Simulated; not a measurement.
# YBaFe2O5, a composed functional: a self-consistent calculation at fixed positions

Program: an electronic-structure code (development build), plane waves with its own PAW datasets. The cell is a slab in vacuum. It was generated, and needn't be a real material.

## Input

Lengths are in Å, energies in eV and positions fractional. Keys for the starting density, mixing and convergence are left out.

```yaml
crystal:
  lattice:
    - [5.433456, 0.0, 0.0]
    - [0.185598, -7.771774, 0.0]
    - [0.0, 0.0, 13.345851]
  atoms:
    - { symbol: "Y", position: [0.357057, 0.505032, 0.158082] }
    - { symbol: Ba, position: [0.432554, 0.993415, 0.162923] }
    - { symbol: Fe, position: [0.888568, 0.258321, 0.173614] }
    - { symbol: Fe, position: [0.842342, 0.73748, 0.145699] }
    - { symbol: O, position: [0.897543, 0.019506, 0.142179] }
    - { symbol: O, position: [0.631, 0.306154, 0.055071] }
    - { symbol: O, position: [0.601261, 0.678127, 0.062473] }
    - { symbol: O, position: [0.134173, 0.315493, 0.053741] }
    - { symbol: O, position: [0.156001, 0.694965, 0.057329] }
kpoints:
  mp_grid: { grid: [4, 3, 1], shift: [0.0, 0.5, 0.0] }
magnetization:
  spin_polarized: false
scf:
  occupations: { method: gaussian, width: 0.0866 }
  lower_state_search: "off"
hamiltonian:
  pseudopotentials: { kind: paw }
  xc: { exchange: { b88: 0.16, rpbe: 0.84 }, correlation: pbe }
basis:
  ecutwfc: 420
```

## Result

- Free energy: -21626.9387 eV per cell, -2402.9932 eV per atom (its zero depends on the PAW datasets)
- Energy extrapolated to zero smearing: -21626.8909 eV per cell
- Valence electrons: 83
- k-points at the start of the run: 7
- Spin: not polarised

Electrons near each atom are the smooth valence density's integral over a sphere (radii in Å: Y 1.40, Ba 1.40, Fe 1.40, O 0.95). The spheres may overlap, only waves up to 11 Å⁻¹ are summed, and the values aren't ionic charges.

| Atom | Electrons |
|---|---|
| Y 1 | 8.87 |
| Ba 2 | 7.37 |
| Fe 3 | 15.45 |
| Fe 4 | 15.72 |
| O 5 | 5.53 |
| O 6 | 5.34 |
| O 7 | 5.52 |
| O 8 | 5.35 |
| O 9 | 5.43 |

Long-wave Fourier components of the smooth valence density, as the integral over the cell of the density times exp(-iG·r), in electrons:

| h k l | d, Å | Re | Im |
|---|---|---|---|
| 0 0 1 | 13.346 | 53.6 | -55.6 |
| 0 1 0 | 7.772 | -6.51 | -0.23 |
| 0 1 1 | 6.716 | -7.76 | 3.05 |
| 0 1 -1 | 6.716 | -5.53 | 0.46 |
| 0 0 2 | 6.673 | -3.08 | -61.9 |
| 1 0 0 | 5.432 | 10.6 | 13.9 |
| 0 1 2 | 5.063 | -4.25 | 7.03 |
| 0 1 -2 | 5.063 | -8.76 | 0.42 |
| 1 0 1 | 5.031 | 17.5 | -2.13 |
| 1 0 -1 | 5.031 | -6.82 | 16.3 |
| 1 1 0 | 4.503 | 2.52 | 0.84 |
| 0 0 3 | 4.449 | -33.7 | -26.0 |
| 1 -1 0 | 4.403 | 3.72 | 10.2 |
| 1 1 1 | 4.267 | 1.16 | 0.28 |

This state isn't known to be the ground state. Spin polarisation was switched off, and a magnetic state may lie much lower.
